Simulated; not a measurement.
# Ni2Se2, PBE +U: a self-consistent calculation at fixed positions

Program: an electronic-structure code (development build), plane waves with its own PAW datasets. The cell is a known structure type with other elements put in, at an estimated volume. It was generated, and needn't be a real material.

## Input

Lengths are in Å, energies in eV and positions fractional. Keys for the starting density, mixing and convergence are left out.

```yaml
crystal:
  lattice:
    - [5.30270191, 2.65135096, 2.65135096]
    - [2.65135096, 5.30270191, 2.65135096]
    - [2.65135096, 2.65135096, 5.30270191]
  atoms:
    - { symbol: Ni, position: [0.0, 0.0, 0.0], spin: 2.0 }
    - { symbol: Ni, position: [0.5, 0.5, 0.5], spin: 2.0 }
    - { symbol: Se, position: [0.25, 0.25, 0.25] }
    - { symbol: Se, position: [0.75, 0.75, 0.75] }
kpoints:
  mp_grid: { grid: [6, 6, 6], shift: [0.0, 0.0, 0.0] }
magnetization:
  spin_polarized: true
scf:
  occupations: { method: fermi_dirac }
hamiltonian:
  pseudopotentials: { kind: paw }
  xc: pbe
  hubbard:
    projectors: all-electron-ortho-atomic
    sites: [{ species: Ni, l: d, u_eff: 6.7 }]
basis:
  ecutwfc: 420
```

## Result

- Free energy: -22613.9455 eV per cell, -5653.4864 eV per atom (its zero depends on the PAW datasets)
- Energy extrapolated to zero smearing: -22613.9437 eV per cell
- Valence electrons: 68
- k-points at the start of the run: 112 (the crystal's symmetry wasn't imposed)
- Spin: collinear
- Total spin moment of the cell: about 0.0 μB

Electrons near each atom are the smooth valence density's integral over a sphere (radii in Å: Ni 1.38, Se 1.40). The spheres may overlap, only waves up to 11 Å⁻¹ are summed, and the values aren't ionic charges. The spin moments are the program's own, from other spheres that don't overlap.

| Atom | Electrons | Spin moment, μB |
|---|---|---|
| Ni 1 | 17.12 | -1.51 |
| Ni 2 | 17.12 | 1.51 |
| Se 3 | 15.12 | 0.00 |
| Se 4 | 15.12 | 0.00 |

Long-wave Fourier components of the smooth valence density, as the integral over the cell of the density times exp(-iG·r), in electrons:

| h k l | d, Å | Re | Im |
|---|---|---|---|
| 2 2 2 | 3.062 | 5.09 | 0.00 |
| 1 0 1 | 3.062 | 5.09 | 0.00 |
| 1 1 0 | 3.062 | 5.09 | 0.00 |
| 0 1 1 | 3.062 | 5.09 | 0.00 |
| 1 1 2 | 2.651 | 45.2 | 0.00 |
| 1 2 1 | 2.651 | 45.2 | 0.00 |
| 2 1 1 | 2.651 | 45.2 | 0.00 |
| 3 2 3 | 1.875 | 34.4 | 0.00 |
| 3 3 2 | 1.875 | 34.4 | 0.00 |
| 2 3 3 | 1.875 | 34.4 | 0.00 |
| 0 1 -1 | 1.875 | 34.4 | 0.00 |
| 1 0 -1 | 1.875 | 34.4 | 0.00 |
| 1 -1 0 | 1.875 | 34.4 | 0.00 |
| 4 3 3 | 1.599 | 4.83 | 0.00 |

This state isn't known to be the ground state.
